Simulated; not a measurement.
# Tl4O4, PBE: a self-consistent calculation at fixed positions

Program: an electronic-structure code (development build), plane waves with its own PAW datasets. The cell is a known structure type with other elements put in, at an estimated volume. It was generated, and needn't be a real material.

## Input

Lengths are in Å, energies in eV and positions fractional. Keys for the starting density, mixing and convergence are left out.

```yaml
crystal:
  lattice:
    - [-3.5224, 3.5224, 3.074414]
    - [3.5224, -3.5224, 3.074414]
    - [3.5224, 3.5224, -3.074414]
  atoms:
    - { symbol: Tl, position: [0.25, 0.25, 0.0] }
    - { symbol: Tl, position: [0.75, 0.75, 0.0] }
    - { symbol: Tl, position: [0.75, 0.25, 0.5] }
    - { symbol: Tl, position: [0.25, 0.75, 0.5] }
    - { symbol: O, position: [0.679, 0.179, 0.858] }
    - { symbol: O, position: [0.179, 0.321, 0.5] }
    - { symbol: O, position: [0.321, 0.821, 0.142] }
    - { symbol: O, position: [0.821, 0.679, 0.5] }
kpoints:
  mp_grid: { grid: [4, 4, 4], shift: [0.0, 0.0, 0.0] }
magnetization:
  spin_polarized: false
scf:
  occupations: { method: fermi_dirac }
  lower_state_search: "off"
hamiltonian:
  pseudopotentials: { kind: paw }
  xc: pbe
basis:
  ecutwfc: 420
```

## Result

- Free energy: -48039.0576 eV per cell, -6004.8822 eV per atom (its zero depends on the PAW datasets)
- Energy extrapolated to zero smearing: -48039.0482 eV per cell
- Valence electrons: 76
- k-points at the start of the run: 13
- Spin: not polarised

Electrons near each atom are the smooth valence density's integral over a sphere (radii in Å: Tl 1.40, O 0.95). The spheres may overlap, only waves up to 11 Å⁻¹ are summed, and the values aren't ionic charges.

| Atom | Electrons |
|---|---|
| Tl 1 | 11.16 |
| Tl 2 | 11.16 |
| Tl 3 | 11.17 |
| Tl 4 | 11.17 |
| O 5 | 5.41 |
| O 6 | 5.41 |
| O 7 | 5.41 |
| O 8 | 5.41 |

Long-wave Fourier components of the smooth valence density, as its integral over the cell times exp(-iG·r), in electrons:

| h k l | d, Å | Re | Im |
|---|---|---|---|
| 0 0 1 | 4.981 | -3.89 | 0.00 |
| 1 -1 0 | 4.981 | -3.89 | 0.00 |
| 1 -1 1 | 3.522 | 19.7 | 0.00 |
| 1 -1 -1 | 3.522 | 19.7 | 0.00 |
| 1 1 -1 | 3.074 | -10.0 | 0.00 |
| 0 1 1 | 2.804 | 12.0 | 0.00 |
| 0 1 -2 | 2.804 | -12.0 | 0.00 |
| 1 0 1 | 2.804 | -12.0 | 0.00 |
| 1 0 -2 | 2.804 | 12.0 | 0.00 |
| 1 -2 0 | 2.804 | -12.0 | 0.00 |
| 1 -2 1 | 2.804 | 12.0 | 0.00 |
| 2 -1 0 | 2.804 | 12.0 | 0.00 |
| 2 -1 -1 | 2.804 | -12.0 | 0.00 |
| 0 2 -1 | 2.616 | -2.98 | 0.00 |

This state isn't known to be the ground state.
